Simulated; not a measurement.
# Au2Dy, a composed functional: a self-consistent calculation at fixed positions

Program: an electronic-structure code (development build), plane waves with its own PAW datasets. The cell is a known structure type with other elements put in, at an estimated volume. It was generated, and needn't be a real material.

## Input

Lengths are in Å, energies in eV and positions fractional. Keys for the starting density, mixing and convergence are left out.

```yaml
crystal:
  lattice:
    - [0.0, 4.256734, 0.0]
    - [4.256734, 0.0, 0.0]
    - [2.128367, 2.128367, -5.183484]
  atoms:
    - { symbol: Au, position: [0.75, 0.25, 0.5] }
    - { symbol: Au, position: [0.25, 0.75, 0.5] }
    - { symbol: Dy, position: [0.0, 0.0, 0.0] }
kpoints:
  mp_grid: { grid: [5, 5, 4], shift: [0.0, 0.0, 0.0] }
magnetization:
  spin_polarized: false
scf:
  occupations: { method: fermi_dirac }
hamiltonian:
  pseudopotentials: { kind: paw }
  xc: { exchange: r2scan, correlation: pbesol }
basis:
  ecutwfc: 500
```

## Result

- Free energy: -36980.2826 eV per cell, -12326.7609 eV per atom (its zero depends on the PAW datasets)
- Energy extrapolated to zero smearing: -36980.0797 eV per cell
- Valence electrons: 58
- k-points at the start of the run: 51 (the crystal's symmetry wasn't imposed)
- Spin: not polarised

Electrons near each atom are the smooth valence density's integral over a sphere (radii in Å: Au 1.40, Dy 1.40). The spheres may overlap, only waves up to 11 Å⁻¹ are summed, and the values aren't ionic charges.

| Atom | Electrons |
|---|---|
| Au 1 | 17.72 |
| Au 2 | 17.72 |
| Dy 3 | 17.64 |

Long-wave Fourier components of the smooth valence density, as its integral over the cell times exp(-iG·r), in electrons:

| h k l | d, Å | Re | Im |
|---|---|---|---|
| 0 0 1 | 5.184 | -15.7 | 0.00 |
| 0 1 0 | 3.938 | 14.7 | 0.00 |
| 0 1 1 | 3.938 | 14.7 | 0.00 |
| 1 0 0 | 3.938 | 14.7 | 0.00 |
| 1 0 1 | 3.938 | 14.7 | 0.00 |
| 1 1 1 | 3.010 | -10.8 | 0.00 |
| 1 -1 0 | 3.010 | -10.8 | 0.00 |
| 0 1 2 | 2.683 | 11.7 | 0.00 |
| 0 1 -1 | 2.683 | 11.7 | 0.00 |
| 1 0 2 | 2.683 | 11.7 | 0.00 |
| 1 0 -1 | 2.683 | 11.7 | 0.00 |
| 1 1 0 | 2.603 | 31.8 | 0.00 |
| 1 1 2 | 2.603 | 31.8 | 0.00 |
| 1 -1 1 | 2.603 | 31.8 | 0.00 |

This state isn't known to be the ground state.
